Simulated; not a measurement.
# NOH3, r2SCAN: a self-consistent calculation at fixed positions

Program: an electronic-structure code (development build), plane waves with its own PAW datasets. The system is an isolated atom, molecule or cluster in a periodic box.

## Input

Lengths are in Å, energies in eV and positions fractional. Keys for the starting density, mixing and convergence are left out.

```yaml
crystal:
  lattice:
    - [9.113397, 0.0, 0.0]
    - [0.0, 8.445536, 0.0]
    - [0.0, 0.0, 9.419529]
  atoms:
    - { symbol: "N", position: [0.503268931, 0.465243516, 0.447819603] }
    - { symbol: O, position: [0.542840815, 0.523086286, 0.573418111] }
    - { symbol: H, position: [0.493159811, 0.57148203, 0.384208591] }
    - { symbol: H, position: [0.397114694, 0.42851797, 0.454410407] }
    - { symbol: H, position: [0.602885306, 0.440286613, 0.615791409] }
kpoints:
  mp_grid: { grid: [1, 1, 1], shift: [0.0, 0.0, 0.0] }
magnetization:
  spin_polarized: false
scf:
  occupations: { method: fixed }
  lower_state_search: "off"
hamiltonian:
  pseudopotentials: { kind: paw }
  xc: r2scan
basis:
  ecutwfc: 500
```

## Result

- Free energy: -999.1907 eV per cell, -199.8381 eV per atom (its zero depends on the PAW datasets)
- Valence electrons: 14
- k-points at the start of the run: 1
- Spin: not polarised

Electrons near each atom are the smooth valence density's integral over a sphere (radii in Å: N 1.02, O 0.95, H 0.66). The spheres may overlap, only waves up to 11 Å⁻¹ are summed, and the values aren't ionic charges.

| Atom | Electrons |
|---|---|
| N 1 | 5.64 |
| O 2 | 6.09 |
| H 3 | 0.87 |
| H 4 | 0.99 |
| H 5 | 1.05 |

Long-wave Fourier components of the smooth valence density, as its integral over the cell times exp(-iG·r), in electrons:

| h k l | d, Å | Re | Im |
|---|---|---|---|
| 0 0 1 | 9.419 | -12.1 | 0.77 |
| 1 0 0 | 9.113 | -12.9 | 1.66 |
| 0 1 0 | 8.445 | -12.9 | -0.48 |
| 1 0 1 | 6.550 | 10.1 | -1.99 |
| 1 0 -1 | 6.550 | 12.1 | -0.73 |
| 0 1 1 | 6.288 | 10.6 | -0.32 |
| 0 1 -1 | 6.288 | 11.7 | 1.30 |
| 1 1 0 | 6.195 | 11.6 | -1.19 |
| 1 -1 0 | 6.195 | 12.1 | -1.96 |
| 1 1 1 | 5.176 | -8.56 | 1.55 |
| 1 1 -1 | 5.176 | -11.5 | 0.22 |
| 1 -1 1 | 5.176 | -10.0 | 2.39 |
| 1 -1 -1 | 5.176 | -10.9 | 1.01 |
| 0 0 2 | 4.710 | 7.39 | -1.15 |

This state isn't known to be the ground state.
